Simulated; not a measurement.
# Si4Pu2, PBE: a self-consistent calculation at fixed positions

Program: an electronic-structure code (development build), plane waves with its own PAW datasets. The cell matches entry 1537743 of the Crystallography Open Database, at 1.046 times its volume per atom.

## Input

Lengths are in Å, energies in eV and positions fractional. Keys for the starting density, mixing and convergence are left out.

```yaml
crystal:
  lattice:
    - [0.0, 4.026835, 0.0]
    - [4.026835, 0.0, 0.0]
    - [2.013417, 2.013417, -6.96347]
  atoms:
    - { symbol: Si, position: [0.417, 0.417, 0.166] }
    - { symbol: Si, position: [0.167, 0.667, 0.666] }
    - { symbol: Si, position: [0.333, 0.833, 0.334] }
    - { symbol: Si, position: [0.583, 0.583, 0.834] }
    - { symbol: Pu, position: [0.0, 0.0, 0.0] }
    - { symbol: Pu, position: [0.75, 0.25, 0.5] }
kpoints:
  mp_grid: { grid: [5, 5, 3], shift: [0.0, 0.0, 0.5] }
magnetization:
  spin_polarized: false
scf:
  occupations: { method: fermi_dirac }
  lower_state_search: "off"
hamiltonian:
  pseudopotentials: { kind: paw }
  xc: pbe
basis:
  ecutwfc: 420
```

## Result

- Free energy: -32686.1796 eV per cell, -5447.6966 eV per atom (its zero depends on the PAW datasets)
- Energy extrapolated to zero smearing: -32685.7360 eV per cell
- Valence electrons: 48
- k-points at the start of the run: 24
- Spin: not polarised

Electrons near each atom are the smooth valence density's integral over a sphere (radii in Å: Si 1.40, Pu 1.40). The spheres may overlap, only waves up to 11 Å⁻¹ are summed, and the values aren't ionic charges.

| Atom | Electrons |
|---|---|
| Si 1 | 3.71 |
| Si 2 | 3.71 |
| Si 3 | 3.71 |
| Si 4 | 3.71 |
| Pu 5 | 13.23 |
| Pu 6 | 13.23 |

Long-wave Fourier components of the smooth valence density, as the integral over the cell of the density times exp(-iG·r), in electrons:

| h k l | d, Å | Re | Im |
|---|---|---|---|
| 0 1 0 | 3.868 | 6.53 | -6.53 |
| 0 1 1 | 3.868 | 6.53 | 6.53 |
| 1 0 0 | 3.868 | 6.53 | 6.53 |
| 1 0 1 | 3.868 | 6.53 | -6.53 |
| 0 0 2 | 3.482 | 14.5 | 0.00 |
| 0 1 2 | 3.042 | 7.43 | -7.43 |
| 0 1 -1 | 3.042 | 7.43 | 7.43 |
| 1 0 2 | 3.042 | 7.43 | 7.43 |
| 1 0 -1 | 3.042 | 7.43 | -7.43 |
| 1 1 2 | 2.636 | 13.4 | 0.00 |
| 1 -1 1 | 2.636 | 13.4 | 0.00 |
| 1 -1 -1 | 2.636 | 13.4 | 0.00 |
| 1 1 0 | 2.636 | 13.4 | 0.00 |
| 0 1 3 | 2.291 | 5.19 | 5.19 |

This state isn't known to be the ground state.
